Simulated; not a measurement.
# P2Ni2Ca, r2SCAN: a self-consistent calculation at fixed positions

Program: an electronic-structure code (development build), plane waves with its own PAW datasets. The cell is a known structure type with other elements put in, at an estimated volume. It was generated, and needn't be a real material.

## Input

Lengths are in Å, energies in eV and positions fractional. Keys for the starting density, mixing and convergence are left out.

```yaml
crystal:
  lattice:
    - [0.0, 3.827872, 0.0]
    - [3.827872, 0.0, 0.0]
    - [1.913936, 1.913936, -4.957368]
  atoms:
    - { symbol: P, position: [0.3643, 0.3643, 0.2714] }
    - { symbol: P, position: [0.6357, 0.6357, 0.7286] }
    - { symbol: Ni, position: [0.75, 0.25, 0.5] }
    - { symbol: Ni, position: [0.25, 0.75, 0.5] }
    - { symbol: Ca, position: [0.0, 0.0, 0.0] }
kpoints:
  mp_grid: { grid: [5, 5, 4], shift: [0.5, 0.5, 0.0] }
magnetization:
  spin_polarized: false
scf:
  occupations: { method: gaussian, width: 0.2565 }
  lower_state_search: "off"
hamiltonian:
  pseudopotentials: { kind: paw }
  xc: r2scan
basis:
  ecutwfc: 500
```

## Result

- Free energy: -15035.1043 eV per cell, -3007.0209 eV per atom (its zero depends on the PAW datasets)
- Energy extrapolated to zero smearing: -15035.0701 eV per cell
- Valence electrons: 56
- k-points at the start of the run: 33
- Spin: not polarised

Electrons near each atom are the smooth valence density's integral over a sphere (radii in Å: P 1.39, Ni 1.38, Ca 1.40). The spheres may overlap, only waves up to 11 Å⁻¹ are summed, and the values aren't ionic charges.

| Atom | Electrons |
|---|---|
| P 1 | 5.00 |
| P 2 | 5.00 |
| Ni 3 | 18.27 |
| Ni 4 | 18.27 |
| Ca 5 | 8.58 |

Long-wave Fourier components of the smooth valence density, as its integral over the cell times exp(-iG·r), in electrons:

| h k l | d, Å | Re | Im |
|---|---|---|---|
| 0 0 1 | 4.957 | -25.4 | 0.00 |
| 0 1 0 | 3.571 | 3.22 | 0.00 |
| 0 1 1 | 3.571 | 3.22 | 0.00 |
| 1 0 0 | 3.571 | 3.22 | 0.00 |
| 1 0 1 | 3.571 | 3.22 | 0.00 |
| 1 1 1 | 2.707 | -18.1 | 0.00 |
| 1 -1 0 | 2.707 | -18.1 | 0.00 |
| 0 1 -1 | 2.502 | 6.52 | 0.00 |
| 1 0 -1 | 2.502 | 6.52 | 0.00 |
| 0 1 2 | 2.502 | 6.51 | 0.00 |
| 1 0 2 | 2.502 | 6.51 | 0.00 |
| 0 0 2 | 2.479 | 27.1 | 0.00 |
| 1 1 0 | 2.376 | 28.1 | 0.00 |
| 1 -1 1 | 2.376 | 28.1 | 0.00 |

This state isn't known to be the ground state.
